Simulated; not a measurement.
# Sr2Cd2Si2Pb8, r2SCAN: a self-consistent calculation at fixed positions

Program: an electronic-structure code (development build), plane waves with its own PAW datasets. The cell is a known structure type with other elements put in, at an estimated volume. It was generated, and needn't be a real material.

## Input

Lengths are in Å, energies in eV and positions fractional. Keys for the starting density, mixing and convergence are left out.

```yaml
crystal:
  lattice:
    - [-11.053001, 0.0, 0.0]
    - [0.0, -5.458239, 3.423742]
    - [0.0, 5.458239, 3.423742]
  atoms:
    - { symbol: Sr, position: [0.0, 0.0, 0.0] }
    - { symbol: Sr, position: [0.5, 0.0, 0.0] }
    - { symbol: Cd, position: [0.25, 0.61211, 0.27383] }
    - { symbol: Cd, position: [0.75, 0.27383, 0.61211] }
    - { symbol: Si, position: [0.25, 0.2701, 0.7057] }
    - { symbol: Si, position: [0.75, 0.7057, 0.2701] }
    - { symbol: Pb, position: [0.5834, 0.9133, 0.4641] }
    - { symbol: Pb, position: [0.4166, 0.4641, 0.9133] }
    - { symbol: Pb, position: [0.9166, 0.9133, 0.4641] }
    - { symbol: Pb, position: [0.0834, 0.4641, 0.9133] }
    - { symbol: Pb, position: [0.25, 0.9147, 0.7091] }
    - { symbol: Pb, position: [0.75, 0.7091, 0.9147] }
    - { symbol: Pb, position: [0.25, 0.1958, 0.3282] }
    - { symbol: Pb, position: [0.75, 0.3282, 0.1958] }
kpoints:
  mp_grid: { grid: [2, 3, 3], shift: [0.5, 0.0, 0.0] }
magnetization:
  spin_polarized: false
scf:
  occupations: { method: fermi_dirac }
  lower_state_search: "off"
hamiltonian:
  pseudopotentials: { kind: paw }
  xc: r2scan
basis:
  ecutwfc: 500
```

## Result

- Free energy: -120281.3325 eV per cell, -8591.5237 eV per atom (its zero depends on the PAW datasets)
- Energy extrapolated to zero smearing: -120281.1398 eV per cell
- Valence electrons: 180
- k-points at the start of the run: 4
- Spin: not polarised

Electrons near each atom are the smooth valence density's integral over a sphere (radii in Å: Sr 1.40, Cd 1.40, Si 1.40, Pb 1.40). The spheres may overlap, only waves up to 11 Å⁻¹ are summed, and the values aren't ionic charges.

| Atom | Electrons |
|---|---|
| Sr 1 | 8.07 |
| Sr 2 | 8.07 |
| Cd 3 | 18.89 |
| Cd 4 | 18.89 |
| Si 5 | 4.34 |
| Si 6 | 4.34 |
| Pb 7 | 12.26 |
| Pb 8 | 12.26 |
| Pb 9 | 12.26 |
| Pb 10 | 12.26 |
| Pb 11 | 12.32 |
| Pb 12 | 12.32 |
| Pb 13 | 12.28 |
| Pb 14 | 12.28 |

Long-wave Fourier components of the smooth valence density, as its integral over the cell times exp(-iG·r), in electrons:

| h k l | d, Å | Re | Im |
|---|---|---|---|
| 0 0 1 | 5.801 | 0.70 | -3.30 |
| 0 1 0 | 5.801 | 0.70 | -3.30 |
| 2 0 0 | 5.527 | -48.3 | 0.00 |
| 0 1 -1 | 5.458 | -29.9 | 0.00 |
| 1 0 1 | 5.136 | -9.08 | -9.14 |
| 1 0 -1 | 5.136 | 9.08 | -9.14 |
| 1 1 0 | 5.136 | 9.08 | 9.14 |
| 1 -1 0 | 5.136 | -9.08 | 9.14 |
| 1 1 -1 | 4.894 | -24.8 | 0.00 |
| 1 -1 1 | 4.894 | 24.8 | 0.00 |
| 2 0 1 | 4.001 | 21.6 | 11.6 |
| 2 0 -1 | 4.001 | 21.6 | -11.6 |
| 2 1 0 | 4.001 | 21.6 | 11.6 |
| 2 -1 0 | 4.001 | 21.6 | -11.6 |

This state isn't known to be the ground state.
